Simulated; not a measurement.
# Br2Pd4Gd4, PBE: a self-consistent calculation at fixed positions

Program: an electronic-structure code (development build), plane waves with its own PAW datasets. The cell is a known structure type with other elements put in, then strained and with its atoms displaced. It was generated, and needn't be a real material.

## Input

Lengths are in Å, energies in eV and positions fractional. Keys for the starting density, mixing and convergence are left out.

```yaml
crystal:
  lattice:
    - [7.64714, 0.01584, 0.000724]
    - [0.01584, 7.659503, 0.006693]
    - [0.000346, 0.0032, 3.659637]
  atoms:
    - { symbol: Br, position: [0.009586, 0.012634, 0.040063] }
    - { symbol: Br, position: [0.50547, 0.489776, 0.006922] }
    - { symbol: Pd, position: [0.377926, 0.874196, 0.975949] }
    - { symbol: Pd, position: [0.117065, 0.360266, 0.001207] }
    - { symbol: Pd, position: [0.619304, 0.135732, 0.990848] }
    - { symbol: Pd, position: [0.867306, 0.626973, 0.981686] }
    - { symbol: Gd, position: [0.167474, 0.684728, 0.468592] }
    - { symbol: Gd, position: [0.314483, 0.174487, 0.490554] }
    - { symbol: Gd, position: [0.832253, 0.327039, 0.496147] }
    - { symbol: Gd, position: [0.668223, 0.836621, 0.532165] }
kpoints:
  mp_grid: { grid: [3, 3, 5], shift: [0.5, 0.5, 0.5] }
magnetization:
  spin_polarized: false
scf:
  occupations: { method: fermi_dirac }
  lower_state_search: "off"
hamiltonian:
  pseudopotentials: { kind: paw }
  xc: pbe
basis:
  ecutwfc: 420
```

## Result

- Free energy: -70766.4797 eV per cell, -7076.6480 eV per atom (its zero depends on the PAW datasets)
- Energy extrapolated to zero smearing: -70764.7626 eV per cell
- Valence electrons: 158
- k-points at the start of the run: 23
- Spin: not polarised

Electrons near each atom are the smooth valence density's integral over a sphere (radii in Å: Br 1.40, Pd 1.40, Gd 1.40). The spheres may overlap, only waves up to 11 Å⁻¹ are summed, and the values aren't ionic charges.

| Atom | Electrons |
|---|---|
| Br 1 | 6.10 |
| Br 2 | 6.07 |
| Pd 3 | 17.44 |
| Pd 4 | 17.45 |
| Pd 5 | 17.41 |
| Pd 6 | 17.39 |
| Gd 7 | 15.91 |
| Gd 8 | 15.97 |
| Gd 9 | 15.97 |
| Gd 10 | 15.96 |

Long-wave Fourier components of the smooth valence density, as its integral over the cell times exp(-iG·r), in electrons:

| h k l | d, Å | Re | Im |
|---|---|---|---|
| 0 1 0 | 7.659 | 2.19 | -2.51 |
| 1 0 0 | 7.647 | 1.03 | 0.03 |
| 1 1 0 | 5.423 | -33.3 | -4.55 |
| 1 -1 0 | 5.401 | -32.1 | -1.28 |
| 0 2 0 | 3.830 | -25.7 | 1.85 |
| 2 0 0 | 3.824 | -18.4 | -2.40 |
| 0 0 1 | 3.660 | 12.4 | 2.14 |
| 1 2 0 | 3.430 | -0.55 | 1.85 |
| 2 1 0 | 3.427 | -4.39 | -3.18 |
| 1 -2 0 | 3.419 | -4.57 | 3.91 |
| 2 -1 0 | 3.415 | 2.91 | -1.46 |
| 0 1 1 | 3.304 | -3.82 | 0.68 |
| 1 0 1 | 3.301 | -6.39 | -2.61 |
| 1 0 -1 | 3.301 | 2.96 | 4.99 |

This state isn't known to be the ground state.
